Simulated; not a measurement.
# P8Sr6, a composed functional: a self-consistent calculation at fixed positions

Program: an electronic-structure code (development build), plane waves with its own PAW datasets. The cell is a known structure type with other elements put in, at an estimated volume. It was generated, and needn't be a real material.

## Input

Lengths are in Å, energies in eV and positions fractional. Keys for the starting density, mixing and convergence are left out.

```yaml
crystal:
  lattice:
    - [-7.176083, 0.0, 2.886874]
    - [0.0, 0.0, 5.773749]
    - [0.0, 8.650951, 2.886874]
  atoms:
    - { symbol: P, position: [0.8284, 0.8438, 0.9942] }
    - { symbol: P, position: [0.1716, 0.6664, 0.0058] }
    - { symbol: P, position: [0.6716, 0.9222, 0.4942] }
    - { symbol: P, position: [0.3284, 0.088, 0.5058] }
    - { symbol: P, position: [0.3278, 0.3978, 0.841] }
    - { symbol: P, position: [0.6722, 0.5666, 0.159] }
    - { symbol: P, position: [0.1722, 0.9756, 0.341] }
    - { symbol: P, position: [0.8278, 0.4888, 0.659] }
    - { symbol: Sr, position: [0.0, 0.25, 0.0] }
    - { symbol: Sr, position: [0.5, 0.5, 0.5] }
    - { symbol: Sr, position: [0.496, 0.1418, 0.165] }
    - { symbol: Sr, position: [0.504, 0.8028, 0.835] }
    - { symbol: Sr, position: [0.004, 0.8878, 0.665] }
    - { symbol: Sr, position: [0.996, 0.5568, 0.335] }
kpoints:
  mp_grid: { grid: [3, 4, 2], shift: [0.5, 0.5, 0.5] }
magnetization:
  spin_polarized: false
scf:
  occupations: { method: fermi_dirac }
  lower_state_search: "off"
hamiltonian:
  pseudopotentials: { kind: paw }
  xc: { exchange: pbe, correlation: pbe }
basis:
  ecutwfc: 420
```

## Result

- Free energy: -27323.9362 eV per cell, -1951.7097 eV per atom (its zero depends on the PAW datasets)
- Energy extrapolated to zero smearing: -27323.9324 eV per cell
- Valence electrons: 100
- k-points at the start of the run: 12
- Spin: not polarised

Electrons near each atom are the smooth valence density's integral over a sphere (radii in Å: P 1.39, Sr 1.40). The spheres may overlap, only waves up to 11 Å⁻¹ are summed, and the values aren't ionic charges.

| Atom | Electrons |
|---|---|
| P 1 | 4.46 |
| P 2 | 4.46 |
| P 3 | 4.46 |
| P 4 | 4.46 |
| P 5 | 4.45 |
| P 6 | 4.45 |
| P 7 | 4.45 |
| P 8 | 4.45 |
| Sr 9 | 8.08 |
| Sr 10 | 8.08 |
| Sr 11 | 8.08 |
| Sr 12 | 8.08 |
| Sr 13 | 8.08 |
| Sr 14 | 8.08 |

Long-wave Fourier components of the smooth valence density, as its integral over the cell times exp(-iG·r), in electrons:

| h k l | d, Å | Re | Im |
|---|---|---|---|
| 1 0 -1 | 5.523 | 2.84 | 0.00 |
| 1 0 1 | 5.523 | 2.84 | 0.00 |
| 1 1 0 | 5.117 | -6.67 | -1.60 |
| 1 1 1 | 5.117 | -1.60 | 6.67 |
| 0 1 0 | 5.117 | -1.60 | 6.67 |
| 0 1 1 | 5.117 | -6.67 | -1.60 |
| 0 0 2 | 4.325 | 7.55 | 0.00 |
| 0 1 2 | 3.925 | -6.98 | -9.79 |
| 0 1 -1 | 3.925 | 9.79 | -6.98 |
| 1 1 2 | 3.925 | 9.79 | -6.98 |
| 1 1 -1 | 3.925 | -6.98 | -9.79 |
| 1 0 2 | 3.704 | 7.25 | 0.00 |
| 1 0 -2 | 3.704 | -7.25 | 0.00 |
| 1 -1 0 | 3.603 | 3.25 | -3.90 |

This state isn't known to be the ground state.
